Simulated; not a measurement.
# TaCuN2, a composed functional: a self-consistent calculation at fixed positions

Program: an electronic-structure code (development build), plane waves with its own PAW datasets. The cell matches entry 4030363 of the Crystallography Open Database, at 0.990 times its volume per atom.

## Input

Lengths are in Å, energies in eV and positions fractional. Keys for the starting density, mixing and convergence are left out.

```yaml
crystal:
  lattice:
    - [3.124977, 0.0, 0.0]
    - [-1.562488, 2.706314, 0.0]
    - [0.0, -1.804206, 5.792238]
  atoms:
    - { symbol: Ta, position: [0.5, 0.0, 0.5], spin: 0.0 }
    - { symbol: Cu, position: [0.0, 0.0, 0.0], spin: 1.0 }
    - { symbol: "N", position: [0.119, 0.238, 0.357], spin: 0.0 }
    - { symbol: "N", position: [0.881, 0.762, 0.643], spin: 0.0 }
kpoints:
  mp_grid: { grid: [4, 4, 2], shift: [0, 0, 0] }
magnetization:
  spin_polarized: true
scf:
  occupations: { method: fermi_dirac }
hamiltonian:
  pseudopotentials: { kind: paw }
  xc:
    exchange: pbe
    correlation: pbe
    exx: { coeff: 0.125, omega: 0.101 }
basis:
  ecutwfc: 420
```

## Result

The hybrid ran on the mesh above. Its free energy and density were then corrected to a 7×7×3 mesh, by adding the change that a PBE run showed between the two meshes.

- Free energy: -17325.7281 eV per cell, -4331.4320 eV per atom (its zero depends on the PAW datasets)
- Valence electrons: 42
- k-points at the start of the run: 14
- Spin: collinear, with every site's spin moment under 0.01 μB

Electrons near each atom are the smooth valence density's integral over a sphere (radii in Å: Ta 1.40, Cu 1.40, N 1.02). The spheres may overlap, only waves up to 11 Å⁻¹ are summed, and the values aren't ionic charges.

| Atom | Electrons |
|---|---|
| Ta 1 | 12.25 |
| Cu 2 | 18.40 |
| N 3 | 5.25 |
| N 4 | 5.25 |

Long-wave Fourier components of the smooth valence density, as its integral over the cell times exp(-iG·r), in electrons:

| h k l | d, Å | Re | Im |
|---|---|---|---|
| 0 0 1 | 5.792 | 1.34 | 0.00 |
| 0 0 2 | 2.896 | 19.1 | 0.00 |
| 0 1 -1 | 2.674 | 12.8 | 0.00 |
| 1 0 0 | 2.674 | 12.8 | 0.00 |
| 1 -1 0 | 2.674 | 12.8 | 0.00 |
| 0 1 0 | 2.584 | 19.3 | 0.00 |
| 1 -1 1 | 2.584 | 19.3 | 0.00 |
| 1 0 -1 | 2.584 | 19.3 | 0.00 |
| 0 1 -2 | 2.297 | 11.9 | 0.00 |
| 1 0 1 | 2.297 | 11.9 | 0.00 |
| 1 -1 -1 | 2.297 | 11.9 | 0.00 |
| 0 1 1 | 2.135 | 4.10 | 0.00 |
| 1 0 -2 | 2.135 | 4.10 | 0.00 |
| 1 -1 2 | 2.135 | 4.10 | 0.00 |

This state isn't known to be the ground state.
